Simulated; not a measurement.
# Sn8Pt4, r2SCAN: a self-consistent calculation at fixed positions

Program: an electronic-structure code (development build), plane waves with its own PAW datasets. The cell is a slab in vacuum. It was generated, and needn't be a real material.

## Input

Lengths are in Å, energies in eV and positions fractional. Keys for the starting density, mixing and convergence are left out.

```yaml
crystal:
  lattice:
    - [5.792069, 0.0, 0.0]
    - [2.987768, -4.883941, 0.0]
    - [0.0, 0.0, 19.789225]
  atoms:
    - { symbol: Sn, position: [0.819268, 0.844563, 0.12658] }
    - { symbol: Sn, position: [0.075852, 0.20925, 0.360325] }
    - { symbol: Sn, position: [0.825766, 0.315792, 0.129858] }
    - { symbol: Sn, position: [0.107554, 0.707253, 0.371861] }
    - { symbol: Sn, position: [0.67302, 0.538512, 0.008152] }
    - { symbol: Sn, position: [0.010467, 0.947781, 0.246706] }
    - { symbol: Sn, position: [0.277061, 0.788096, 0.149268] }
    - { symbol: Sn, position: [0.687021, 0.200728, 0.349551] }
    - { symbol: Pt, position: [0.293585, 0.357206, 0.200759] }
    - { symbol: Pt, position: [0.927132, 0.068021, 0.000346] }
    - { symbol: Pt, position: [0.323857, 0.298914, 0.033878] }
    - { symbol: Pt, position: [0.684509, 0.588185, 0.274153] }
kpoints:
  mp_grid: { grid: [4, 4, 1], shift: [0.0, 0.5, 0.0] }
magnetization:
  spin_polarized: false
scf:
  occupations: { method: fermi_dirac }
  lower_state_search: "off"
hamiltonian:
  pseudopotentials: { kind: paw }
  xc: r2scan
basis:
  ecutwfc: 500
```

## Result

- Free energy: -98440.8967 eV per cell, -8203.4081 eV per atom (its zero depends on the PAW datasets)
- Energy extrapolated to zero smearing: -98440.8050 eV per cell
- Valence electrons: 184
- k-points at the start of the run: 8
- Spin: not polarised

Electrons near each atom are the smooth valence density's integral over a sphere (radii in Å: Sn 1.40, Pt 1.40). The spheres may overlap, only waves up to 11 Å⁻¹ are summed, and the values aren't ionic charges.

| Atom | Electrons |
|---|---|
| Sn 1 | 12.39 |
| Sn 2 | 12.59 |
| Sn 3 | 12.42 |
| Sn 4 | 12.33 |
| Sn 5 | 12.42 |
| Sn 6 | 12.71 |
| Sn 7 | 12.69 |
| Sn 8 | 12.69 |
| Pt 9 | 16.83 |
| Pt 10 | 17.00 |
| Pt 11 | 16.66 |
| Pt 12 | 16.86 |

Long-wave Fourier components of the smooth valence density, as its integral over the cell times exp(-iG·r), in electrons:

| h k l | d, Å | Re | Im |
|---|---|---|---|
| 0 0 1 | 19.789 | 52.8 | -115 |
| 0 0 2 | 9.895 | -9.71 | -14.1 |
| 0 0 3 | 6.596 | 36.3 | -13.1 |
| 1 1 0 | 5.023 | 28.7 | 3.35 |
| 0 0 4 | 4.947 | 1.97 | -10.5 |
| 1 0 0 | 4.941 | 24.6 | 8.79 |
| 0 1 0 | 4.884 | -5.43 | -18.7 |
| 1 1 1 | 4.869 | 8.53 | -15.9 |
| 1 1 -1 | 4.869 | 2.05 | 15.2 |
| 1 0 1 | 4.794 | -0.86 | -9.20 |
| 1 0 -1 | 4.794 | -4.27 | 21.6 |
| 0 1 1 | 4.742 | -4.98 | -4.29 |
| 0 1 -1 | 4.742 | 2.67 | -16.6 |
| 1 1 2 | 4.479 | 5.21 | 8.19 |

This state isn't known to be the ground state.
